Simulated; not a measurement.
# Ga2CaIr2, PBE: a self-consistent calculation at fixed positions

Program: an electronic-structure code (development build), plane waves with its own PAW datasets. The cell is a known structure type with other elements put in, at an estimated volume. It was generated, and needn't be a real material.

## Input

Lengths are in Å, energies in eV and positions fractional. Keys for the starting density, mixing and convergence are left out.

```yaml
crystal:
  lattice:
    - [0.0, 4.294538, 0.0]
    - [4.294538, 0.0, 0.0]
    - [2.147269, 2.147269, -5.528791]
  atoms:
    - { symbol: Ga, position: [0.38767, 0.38767, 0.22466] }
    - { symbol: Ga, position: [0.61233, 0.61233, 0.77534] }
    - { symbol: Ca, position: [0.0, 0.0, 0.0] }
    - { symbol: Ir, position: [0.75, 0.25, 0.5] }
    - { symbol: Ir, position: [0.25, 0.75, 0.5] }
kpoints:
  mp_grid: { grid: [5, 5, 3], shift: [0.0, 0.0, 0.5] }
magnetization:
  spin_polarized: false
scf:
  occupations: { method: methfessel_paxton, width: 0.011 }
  lower_state_search: "off"
hamiltonian:
  pseudopotentials: { kind: paw }
  xc: pbe
basis:
  ecutwfc: 420
```

## Result

- Free energy: -33255.5310 eV per cell, -6651.1062 eV per atom (its zero depends on the PAW datasets)
- Energy extrapolated to zero smearing: -33255.5309 eV per cell
- Valence electrons: 70
- k-points at the start of the run: 24
- Spin: not polarised

Electrons near each atom are the smooth valence density's integral over a sphere (radii in Å: Ga 1.40, Ca 1.40, Ir 1.40). The spheres may overlap, only waves up to 11 Å⁻¹ are summed, and the values aren't ionic charges.

| Atom | Electrons |
|---|---|
| Ga 1 | 12.24 |
| Ga 2 | 12.24 |
| Ca 3 | 8.33 |
| Ir 4 | 15.76 |
| Ir 5 | 15.76 |

Long-wave Fourier components of the smooth valence density, as its integral over the cell times exp(-iG·r), in electrons:

| h k l | d, Å | Re | Im |
|---|---|---|---|
| 0 0 1 | 5.529 | -17.3 | 0.00 |
| 0 1 0 | 4.003 | -8.96 | 0.00 |
| 0 1 1 | 4.003 | -8.96 | 0.00 |
| 1 0 0 | 4.003 | -8.96 | 0.00 |
| 1 0 1 | 4.003 | -8.96 | 0.00 |
| 1 1 1 | 3.037 | 3.86 | 0.00 |
| 1 -1 0 | 3.037 | 3.84 | 0.00 |
| 0 1 2 | 2.797 | 14.2 | 0.00 |
| 0 1 -1 | 2.797 | 14.2 | 0.00 |
| 1 0 2 | 2.797 | 14.2 | 0.00 |
| 1 0 -1 | 2.797 | 14.2 | 0.00 |
| 0 0 2 | 2.764 | 6.79 | 0.00 |
| 1 1 0 | 2.662 | 25.1 | 0.00 |
| 1 1 2 | 2.662 | 25.1 | 0.00 |

This state isn't known to be the ground state.
